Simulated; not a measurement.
# La2Nb2O8, r2SCAN: a self-consistent calculation at fixed positions

Program: an electronic-structure code (development build), plane waves with its own PAW datasets. The cell is a known structure type with other elements put in, at an estimated volume. It was generated, and needn't be a real material.

## Input

Lengths are in Å, energies in eV and positions fractional. Keys for the starting density, mixing and convergence are left out.

```yaml
crystal:
  lattice:
    - [5.204229, 0.0, 0.0]
    - [0.0, 5.551171, 0.0]
    - [-0.607962, 0.0, 5.360646]
  atoms:
    - { symbol: La, position: [0.5, 0.73345, 0.25] }
    - { symbol: La, position: [0.5, 0.26655, 0.75] }
    - { symbol: Nb, position: [0.0, 0.1945, 0.25] }
    - { symbol: Nb, position: [0.0, 0.8055, 0.75] }
    - { symbol: O, position: [0.2491, 0.4171, 0.3987] }
    - { symbol: O, position: [0.7509, 0.4171, 0.1013] }
    - { symbol: O, position: [0.7509, 0.5829, 0.6013] }
    - { symbol: O, position: [0.2491, 0.5829, 0.8987] }
    - { symbol: O, position: [0.2316, 0.0617, 0.0041] }
    - { symbol: O, position: [0.7684, 0.0617, 0.4959] }
    - { symbol: O, position: [0.7684, 0.9383, 0.9959] }
    - { symbol: O, position: [0.2316, 0.9383, 0.5041] }
kpoints:
  mp_grid: { grid: [4, 3, 4], shift: [0.5, 0.5, 0.0] }
magnetization:
  spin_polarized: false
scf:
  occupations: { method: fermi_dirac }
  lower_state_search: "off"
hamiltonian:
  pseudopotentials: { kind: paw }
  xc: r2scan
basis:
  ecutwfc: 500
```

## Result

- Free energy: -26224.5633 eV per cell, -2185.3803 eV per atom (its zero depends on the PAW datasets)
- Energy extrapolated to zero smearing: -26224.5633 eV per cell
- Valence electrons: 96
- k-points at the start of the run: 16
- Spin: not polarised

Electrons near each atom are the smooth valence density's integral over a sphere (radii in Å: La 1.40, Nb 1.40, O 0.95). The spheres may overlap, only waves up to 11 Å⁻¹ are summed, and the values aren't ionic charges.

| Atom | Electrons |
|---|---|
| La 1 | 8.37 |
| La 2 | 8.37 |
| Nb 3 | 11.81 |
| Nb 4 | 11.81 |
| O 5 | 5.80 |
| O 6 | 5.80 |
| O 7 | 5.80 |
| O 8 | 5.80 |
| O 9 | 5.79 |
| O 10 | 5.79 |
| O 11 | 5.79 |
| O 12 | 5.79 |

Long-wave Fourier components of the smooth valence density, as the integral over the cell of the density times exp(-iG·r), in electrons:

| h k l | d, Å | Re | Im |
|---|---|---|---|
| 0 1 0 | 5.551 | 6.60 | 0.00 |
| 1 0 0 | 5.171 | 7.41 | 0.00 |
| 0 1 1 | 3.856 | -10.4 | 0.00 |
| 0 1 -1 | 3.856 | 10.4 | 0.00 |
| 1 1 0 | 3.784 | 8.72 | 0.00 |
| 1 -1 0 | 3.784 | 8.72 | 0.00 |
| 1 1 -1 | 3.219 | 22.9 | 0.00 |
| 1 -1 -1 | 3.219 | -22.9 | 0.00 |
| 1 1 1 | 2.978 | -19.9 | 0.00 |
| 1 -1 1 | 2.978 | 19.9 | 0.00 |
| 0 2 0 | 2.776 | 4.79 | 0.00 |
| 0 0 2 | 2.680 | 3.48 | 0.00 |
| 2 0 0 | 2.586 | -15.0 | 0.00 |
| 1 0 -2 | 2.497 | -17.5 | 0.00 |

This state isn't known to be the ground state.
